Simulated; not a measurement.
# HoSi2Mn2, PBE +U: a self-consistent calculation at fixed positions

Program: an electronic-structure code (development build), plane waves with its own PAW datasets. The cell is strained, with displaced atoms. It was generated, and needn't be a real material.

## Input

Lengths are in Å, energies in eV and positions fractional. Keys for the starting density, mixing and convergence are left out.

```yaml
crystal:
  lattice:
    - [-0.008113, 3.791645, 0.021197]
    - [3.94933, -0.008113, 0.018154]
    - [1.946402, 1.863503, -5.073759]
  atoms:
    - { symbol: Ho, position: [0.035743, 0.967665, 0.965299] }
    - { symbol: Si, position: [0.32488, 0.28898, 0.268208] }
    - { symbol: Si, position: [0.602676, 0.633331, 0.746971] }
    - { symbol: Mn, position: [0.647749, 0.287964, 0.47383] }
    - { symbol: Mn, position: [0.196948, 0.666076, 0.479121] }
kpoints:
  mp_grid: { grid: [5, 5, 4], shift: [0.0, 0.5, 0.5] }
magnetization:
  spin_polarized: true
scf:
  occupations: { method: fermi_dirac }
hamiltonian:
  pseudopotentials: { kind: paw }
  xc: pbe
  hubbard:
    projectors: all-electron-ortho-atomic
    sites:
      - { species: Ho, l: f, u_eff: 2.76 }
      - { species: Mn, l: d, u_eff: 1.61 }
basis:
  ecutwfc: 420
```

## Result

- Free energy: -20385.9638 eV per cell, -4077.1928 eV per atom (its zero depends on the PAW datasets)
- Energy extrapolated to zero smearing: -20385.9148 eV per cell
- Valence electrons: 59
- k-points at the start of the run: 50
- Spin: collinear
- Total spin moment of the cell: about 3.2 μB

Electrons near each atom are the smooth valence density's integral over a sphere (radii in Å: Ho 1.40, Si 1.40, Mn 1.40). The spheres may overlap, only waves up to 11 Å⁻¹ are summed, and the values aren't ionic charges. The spin moments are the program's own, from other spheres that don't overlap.

| Atom | Electrons | Spin moment, μB |
|---|---|---|
| Ho 1 | 18.91 | 3.87 |
| Si 2 | 4.38 | 0.00 |
| Si 3 | 3.78 | 0.00 |
| Mn 4 | 15.29 | 1.71 |
| Mn 5 | 15.15 | -2.46 |

Long-wave Fourier components of the smooth valence density, as the integral over the cell of the density times exp(-iG·r), in electrons:

| h k l | d, Å | Re | Im |
|---|---|---|---|
| 0 0 1 | 5.093 | -9.12 | -0.05 |
| 0 1 0 | 3.694 | 4.69 | 1.39 |
| 0 1 1 | 3.671 | 19.0 | 8.14 |
| 1 0 0 | 3.566 | 9.37 | -5.50 |
| 1 0 1 | 3.540 | 15.8 | 1.78 |
| 1 -1 0 | 2.741 | -2.84 | -11.0 |
| 1 1 1 | 2.729 | 0.08 | -10.5 |
| 0 1 -1 | 2.587 | 20.6 | 0.18 |
| 0 1 2 | 2.563 | 4.48 | 4.44 |
| 0 0 2 | 2.546 | 27.1 | 10.6 |
| 1 0 -1 | 2.543 | 14.1 | -3.98 |
| 1 0 2 | 2.515 | 9.90 | 0.03 |
| 1 1 0 | 2.420 | 25.0 | 9.92 |
| 1 -1 -1 | 2.415 | 24.2 | -3.67 |

This state isn't known to be the ground state. An open f shell has many self-consistent states, and a run often ends in a higher one.
